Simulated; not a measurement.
# GeRhGaH, a composed functional: a self-consistent calculation at fixed positions

Program: an electronic-structure code (development build), plane waves with its own PAW datasets. The cell is a known structure type with other elements put in, at an estimated volume. It was generated, and needn't be a real material.

## Input

Lengths are in Å, energies in eV and positions fractional. Keys for the starting density, mixing and convergence are left out.

```yaml
crystal:
  lattice:
    - [1.898504, 3.288305, 0.0]
    - [-1.898504, 3.288305, 0.0]
    - [0.0, 0.0, 4.54609]
  atoms:
    - { symbol: Ge, position: [0.3333, 0.3334, 0.4437] }
    - { symbol: Rh, position: [0.0, 0.0, 0.0] }
    - { symbol: Ga, position: [0.6667, 0.6666, 0.5432] }
    - { symbol: H, position: [0.6667, 0.6666, 0.873] }
kpoints:
  mp_grid: { grid: [6, 6, 4], shift: [0.0, 0.0, 0.0] }
magnetization:
  spin_polarized: false
scf:
  occupations: { method: gaussian, width: 0.0401 }
  lower_state_search: "off"
hamiltonian:
  pseudopotentials: { kind: paw }
  xc:
    exchange: { pbe: { weight: 1.0, kappa: 0.648, mu: 0.2427 } }
    correlation: lda
basis:
  ecutwfc: 420
```

## Result

- Free energy: -14642.5463 eV per cell, -3660.6366 eV per atom (its zero depends on the PAW datasets)
- Energy extrapolated to zero smearing: -14642.5459 eV per cell
- Valence electrons: 45
- k-points at the start of the run: 47
- Spin: not polarised

Electrons near each atom are the smooth valence density's integral over a sphere (radii in Å: Ge 1.40, Rh 1.40, Ga 1.40, H 0.66). The spheres may overlap, only waves up to 11 Å⁻¹ are summed, and the values aren't ionic charges.

| Atom | Electrons |
|---|---|
| Ge 1 | 13.40 |
| Rh 2 | 15.91 |
| Ga 3 | 12.89 |
| H 4 | 0.71 |

Long-wave Fourier components of the smooth valence density, as its integral over the cell times exp(-iG·r), in electrons:

| h k l | d, Å | Re | Im |
|---|---|---|---|
| 0 0 1 | 4.546 | -7.04 | -0.54 |
| 0 1 0 | 3.288 | 1.33 | 0.07 |
| 1 1 0 | 3.288 | 1.34 | -0.07 |
| 1 0 0 | 3.288 | 1.34 | 0.07 |
| 0 1 1 | 2.664 | 12.8 | 0.81 |
| 0 1 -1 | 2.664 | 22.8 | 0.41 |
| 1 1 1 | 2.664 | 22.8 | -0.41 |
| 1 1 -1 | 2.664 | 12.7 | -0.81 |
| 1 0 1 | 2.664 | 12.7 | 0.81 |
| 1 0 -1 | 2.664 | 22.8 | 0.41 |
| 0 0 2 | 2.273 | 20.9 | 1.87 |
| 1 2 0 | 1.899 | 20.2 | 0.00 |
| 1 -1 0 | 1.899 | 20.2 | 0.00 |
| 2 1 0 | 1.899 | 20.2 | 0.00 |

This state isn't known to be the ground state.
